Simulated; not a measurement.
# Ba2CuBrO2, a composed functional: a self-consistent calculation at fixed positions

Program: an electronic-structure code (development build), plane waves with its own PAW datasets. The cell is strained, with displaced atoms. It was generated, and needn't be a real material.

## Input

Lengths are in Å, energies in eV and positions fractional. Keys for the starting density, mixing and convergence are left out.

```yaml
crystal:
  lattice:
    - [4.195016, 0.055096, -0.005846]
    - [-2.049794, 3.678882, 0.012038]
    - [-2.094993, 1.232037, 9.77073]
  atoms:
    - { symbol: Ba, position: [0.750745, 0.257159, 0.246447] }
    - { symbol: Ba, position: [0.254986, 0.765745, 0.757234] }
    - { symbol: Cu, position: [0.50311, 0.49572, 0.501907], spin: 1.0 }
    - { symbol: Br, position: [0.999557, 0.001962, 0.997407] }
    - { symbol: O, position: [0.424682, 0.550073, 0.311566] }
    - { symbol: O, position: [0.560248, 0.446885, 0.679934] }
kpoints:
  mp_grid: { grid: [3, 3, 1], shift: [0, 0, 0] }
magnetization:
  spin_polarized: true
scf:
  occupations: { method: fermi_dirac }
hamiltonian:
  pseudopotentials: { kind: paw }
  xc:
    exchange: hjs_pbesol
    correlation: pbesol
    exx: { coeff: 0.35, omega: 0.252 }
basis:
  ecutwfc: 420
```

## Result

The hybrid ran on the mesh above. Its free energy and density were then corrected to a 5×5×2 mesh, by adding the change that a PBEsol run showed between the two meshes.

- Free energy: -22297.6958 eV per cell, -3716.2826 eV per atom (its zero depends on the PAW datasets)
- Valence electrons: 58
- k-points at the start of the run: 5
- Spin: collinear, with every site's spin moment under 0.01 μB

Electrons near each atom are the smooth valence density's integral over a sphere (radii in Å: Ba 1.40, Cu 1.40, Br 1.40, O 0.95). The spheres may overlap, only waves up to 11 Å⁻¹ are summed, and the values aren't ionic charges.

| Atom | Electrons |
|---|---|
| Ba 1 | 7.40 |
| Ba 2 | 7.38 |
| Cu 3 | 19.29 |
| Br 4 | 6.15 |
| O 5 | 5.70 |
| O 6 | 5.74 |

Long-wave Fourier components of the smooth valence density, as its integral over the cell times exp(-iG·r), in electrons:

| h k l | d, Å | Re | Im |
|---|---|---|---|
| 0 0 1 | 9.765 | -16.1 | 0.18 |
| 0 0 2 | 4.882 | 1.83 | -0.35 |
| 0 1 0 | 3.674 | -21.4 | -0.59 |
| 1 0 0 | 3.662 | -21.3 | -0.12 |
| 0 1 1 | 3.596 | 17.2 | 1.26 |
| 1 -1 -1 | 3.585 | -21.6 | 0.40 |
| 1 0 -1 | 3.579 | 17.9 | 0.03 |
| 1 -1 0 | 3.501 | 17.7 | -0.85 |
| 0 1 -1 | 3.300 | 27.6 | -0.01 |
| 1 0 1 | 3.296 | 26.5 | -0.65 |
| 0 0 3 | 3.255 | -3.43 | 1.50 |
| 1 -1 -2 | 3.244 | 26.3 | 0.19 |
| 0 1 2 | 3.139 | -8.54 | 0.34 |
| 1 0 -2 | 3.123 | -9.13 | -0.18 |

This state isn't known to be the ground state.
